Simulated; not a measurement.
# Pr2O6Al2, a composed functional: a self-consistent calculation at fixed positions

Program: an electronic-structure code (development build), plane waves with its own PAW datasets. The cell matches entry 1521175 of the Crystallography Open Database, at 0.976 times its volume per atom.

## Input

Lengths are in Å, energies in eV and positions fractional. Keys for the starting density, mixing and convergence are left out.

```yaml
crystal:
  lattice:
    - [2.6537013, 1.5321177, 4.3141791]
    - [-2.6537013, 1.5321177, 4.3141791]
    - [0.0, -3.06422548, 4.3141791]
  atoms:
    - { symbol: Pr, position: [0.25, 0.25, 0.25] }
    - { symbol: Pr, position: [0.75, 0.75, 0.75] }
    - { symbol: O, position: [0.7887, 0.7113, 0.25] }
    - { symbol: O, position: [0.25, 0.7887, 0.7113] }
    - { symbol: O, position: [0.7113, 0.25, 0.7887] }
    - { symbol: O, position: [0.2113, 0.2887, 0.75] }
    - { symbol: O, position: [0.75, 0.2113, 0.2887] }
    - { symbol: O, position: [0.2887, 0.75, 0.2113] }
    - { symbol: Al, position: [0.0, 0.0, 0.0] }
    - { symbol: Al, position: [0.5, 0.5, 0.5] }
kpoints:
  mp_grid: { grid: [4, 4, 4], shift: [0.0, 0.0, 0.0] }
magnetization:
  spin_polarized: false
scf:
  occupations: { method: gaussian, width: 0.0301 }
  lower_state_search: standard
hamiltonian:
  pseudopotentials: { kind: paw }
  xc: { exchange: r2scan, correlation: pbe }
basis:
  ecutwfc: 500
```

## Result

- Free energy: -18405.3118 eV per cell, -1840.5312 eV per atom (its zero depends on the PAW datasets)
- Energy extrapolated to zero smearing: -18405.3116 eV per cell
- Valence electrons: 68
- k-points at the start of the run: 36 (the crystal's symmetry wasn't imposed)
- Spin: not polarised

Electrons near each atom are the smooth valence density's integral over a sphere (radii in Å: Pr 1.40, O 0.95, Al 1.40). The spheres may overlap, only waves up to 11 Å⁻¹ are summed, and the values aren't ionic charges.

| Atom | Electrons |
|---|---|
| Pr 1 | 10.37 |
| Pr 2 | 10.37 |
| O 3 | 5.87 |
| O 4 | 5.87 |
| O 5 | 5.87 |
| O 6 | 5.87 |
| O 7 | 5.87 |
| O 8 | 5.87 |
| Al 9 | 4.15 |
| Al 10 | 4.15 |

Long-wave Fourier components of the smooth valence density, as its integral over the cell times exp(-iG·r), in electrons:

| h k l | d, Å | Re | Im |
|---|---|---|---|
| 1 1 0 | 3.747 | -3.08 | 0.00 |
| 0 1 1 | 3.747 | -3.08 | 0.00 |
| 1 0 1 | 3.747 | -3.08 | 0.00 |
| 1 -1 0 | 2.654 | 0.81 | 0.00 |
| 0 1 -1 | 2.654 | 0.85 | 0.00 |
| 1 0 -1 | 2.654 | 0.81 | 0.00 |
| 1 2 1 | 2.646 | 1.80 | 0.00 |
| 2 1 1 | 2.646 | 1.77 | 0.00 |
| 1 1 2 | 2.646 | 1.80 | 0.00 |
| 1 2 0 | 2.260 | 6.89 | 0.00 |
| 2 1 0 | 2.260 | -6.89 | 0.00 |
| 0 2 1 | 2.260 | -6.89 | 0.00 |
| 2 0 1 | 2.260 | 6.89 | 0.00 |
| 0 1 2 | 2.260 | 6.89 | 0.00 |

This state isn't known to be the ground state.
